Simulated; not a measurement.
# Ga4YLiCl2Pt2, r2SCAN: a self-consistent calculation at fixed positions

Program: an electronic-structure code (development build), plane waves with its own PAW datasets. The cell is a stack of two films. It was generated, and needn't be a real material.

## Input

Lengths are in Å, energies in eV and positions fractional. Keys for the starting density, mixing and convergence are left out.

```yaml
crystal:
  lattice:
    - [6.759799, -0.027804, 0.03778]
    - [0.02535, -6.329412, -0.066615]
    - [0.027362, 0.052915, 4.924278]
  atoms:
    - { symbol: Ga, position: [0.807906, 0.155504, 0.218432] }
    - { symbol: Ga, position: [0.330151, 0.164018, 0.249348] }
    - { symbol: Ga, position: [0.890602, 0.493109, 0.257224] }
    - { symbol: Ga, position: [0.235137, 0.515116, 0.234824] }
    - { symbol: "Y", position: [0.574223, 0.810076, 0.266609] }
    - { symbol: Li, position: [0.06385, 0.857274, 0.2549] }
    - { symbol: Cl, position: [0.054499, 0.571369, 0.763065] }
    - { symbol: Cl, position: [0.030805, 0.051186, 0.767369] }
    - { symbol: Pt, position: [0.367076, 0.808072, 0.781994] }
    - { symbol: Pt, position: [0.715623, 0.302781, 0.7706] }
kpoints:
  mp_grid: { grid: [3, 3, 4], shift: [0.5, 0.5, 0.0] }
magnetization:
  spin_polarized: false
scf:
  occupations: { method: gaussian, width: 0.2358 }
  lower_state_search: "off"
hamiltonian:
  pseudopotentials: { kind: paw }
  xc: r2scan
basis:
  ecutwfc: 500
```

## Result

- Free energy: -46465.9442 eV per cell, -4646.5944 eV per atom (its zero depends on the PAW datasets)
- Energy extrapolated to zero smearing: -46465.8722 eV per cell
- Valence electrons: 116
- k-points at the start of the run: 19
- Spin: not polarised

Electrons near each atom are the smooth valence density's integral over a sphere (radii in Å: Ga 1.40, Y 1.40, Li 1.40, Cl 1.28, Pt 1.40). The spheres may overlap, only waves up to 11 Å⁻¹ are summed, and the values aren't ionic charges.

| Atom | Electrons |
|---|---|
| Ga 1 | 12.28 |
| Ga 2 | 11.90 |
| Ga 3 | 12.28 |
| Ga 4 | 12.16 |
| Y 5 | 8.91 |
| Li 6 | 2.86 |
| Cl 7 | 6.24 |
| Cl 8 | 6.20 |
| Pt 9 | 16.86 |
| Pt 10 | 16.75 |

Long-wave Fourier components of the smooth valence density, as its integral over the cell times exp(-iG·r), in electrons:

| h k l | d, Å | Re | Im |
|---|---|---|---|
| 1 0 0 | 6.759 | 0.34 | 0.14 |
| 0 1 0 | 6.328 | -5.13 | -8.37 |
| 0 0 1 | 4.923 | 7.83 | -14.3 |
| 1 1 0 | 4.639 | 9.69 | -11.7 |
| 1 -1 0 | 4.601 | -36.0 | 6.93 |
| 1 0 1 | 4.001 | -2.16 | -6.39 |
| 1 0 -1 | 3.958 | 1.45 | 6.02 |
| 0 1 -1 | 3.927 | 9.80 | -7.75 |
| 0 1 1 | 3.846 | -8.05 | 4.87 |
| 1 -1 1 | 3.401 | 4.41 | -9.83 |
| 1 1 -1 | 3.390 | -7.72 | -28.4 |
| 2 0 0 | 3.380 | -20.1 | 19.1 |
| 1 1 1 | 3.363 | 18.4 | 27.6 |
| 1 -1 -1 | 3.323 | -13.1 | 13.9 |

This state isn't known to be the ground state.
